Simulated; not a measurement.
# O8As2Sm2, PBE: a self-consistent calculation at fixed positions

Program: an electronic-structure code (development build), plane waves with its own PAW datasets. The cell is a known structure type with other elements put in, at an estimated volume. It was generated, and needn't be a real material.

## Input

Lengths are in Å, energies in eV and positions fractional. Keys for the starting density, mixing and convergence are left out.

```yaml
crystal:
  lattice:
    - [-3.594449, 3.594449, 3.205408]
    - [3.594449, -3.594449, 3.205408]
    - [3.594449, 3.594449, -3.205408]
  atoms:
    - { symbol: O, position: [0.508, 0.327, 0.181] }
    - { symbol: O, position: [0.077, 0.396, 0.319] }
    - { symbol: O, position: [0.146, 0.327, 0.819] }
    - { symbol: O, position: [0.077, 0.758, 0.681] }
    - { symbol: O, position: [0.242, 0.923, 0.319] }
    - { symbol: O, position: [0.673, 0.492, 0.819] }
    - { symbol: O, position: [0.604, 0.923, 0.681] }
    - { symbol: O, position: [0.673, 0.854, 0.181] }
    - { symbol: As, position: [0.5, 0.5, 0.0] }
    - { symbol: As, position: [0.25, 0.75, 0.5] }
    - { symbol: Sm, position: [0.0, 0.0, 0.0] }
    - { symbol: Sm, position: [0.75, 0.25, 0.5] }
kpoints:
  mp_grid: { grid: [4, 4, 4], shift: [0.5, 0.5, 0.5] }
magnetization:
  spin_polarized: false
scf:
  occupations: { method: fermi_dirac, width: 0.0144 }
  lower_state_search: "off"
hamiltonian:
  pseudopotentials: { kind: paw }
  xc: pbe
basis:
  ecutwfc: 420
```

## Result

- Free energy: -30737.8282 eV per cell, -2561.4857 eV per atom (its zero depends on the PAW datasets)
- Energy extrapolated to zero smearing: -30737.7949 eV per cell
- Valence electrons: 110
- k-points at the start of the run: 11
- Spin: not polarised

Electrons near each atom are the smooth valence density's integral over a sphere (radii in Å: O 0.95, As 1.40, Sm 1.40). The spheres may overlap, only waves up to 11 Å⁻¹ are summed, and the values aren't ionic charges.

| Atom | Electrons |
|---|---|
| O 1 | 5.78 |
| O 2 | 5.78 |
| O 3 | 5.78 |
| O 4 | 5.78 |
| O 5 | 5.78 |
| O 6 | 5.78 |
| O 7 | 5.78 |
| O 8 | 5.78 |
| As 9 | 16.54 |
| As 10 | 16.54 |
| Sm 11 | 13.66 |
| Sm 12 | 13.66 |

Long-wave Fourier components of the smooth valence density, as its integral over the cell times exp(-iG·r), in electrons:

| h k l | d, Å | Re | Im |
|---|---|---|---|
| 0 1 -1 | 4.785 | -1.82 | -1.82 |
| 1 0 0 | 4.785 | -1.82 | -1.82 |
| 0 1 0 | 4.785 | -1.82 | 1.82 |
| 1 0 -1 | 4.785 | -1.82 | 1.82 |
| 1 -1 1 | 3.594 | 48.6 | 0.00 |
| 1 -1 -1 | 3.594 | 48.6 | 0.00 |
| 0 1 -2 | 2.874 | -8.56 | 8.56 |
| 1 0 1 | 2.874 | -8.56 | 8.56 |
| 2 -1 0 | 2.874 | -8.56 | 8.56 |
| 0 1 1 | 2.874 | -8.56 | -8.56 |
| 1 0 -2 | 2.874 | -8.56 | -8.56 |
| 1 -2 0 | 2.874 | -8.56 | 8.56 |
| 1 -2 1 | 2.874 | -8.56 | -8.56 |
| 2 -1 -1 | 2.874 | -8.56 | -8.56 |

A later search on this cell and these settings reached a state 10 meV per atom lower, so the state above isn't the ground state.
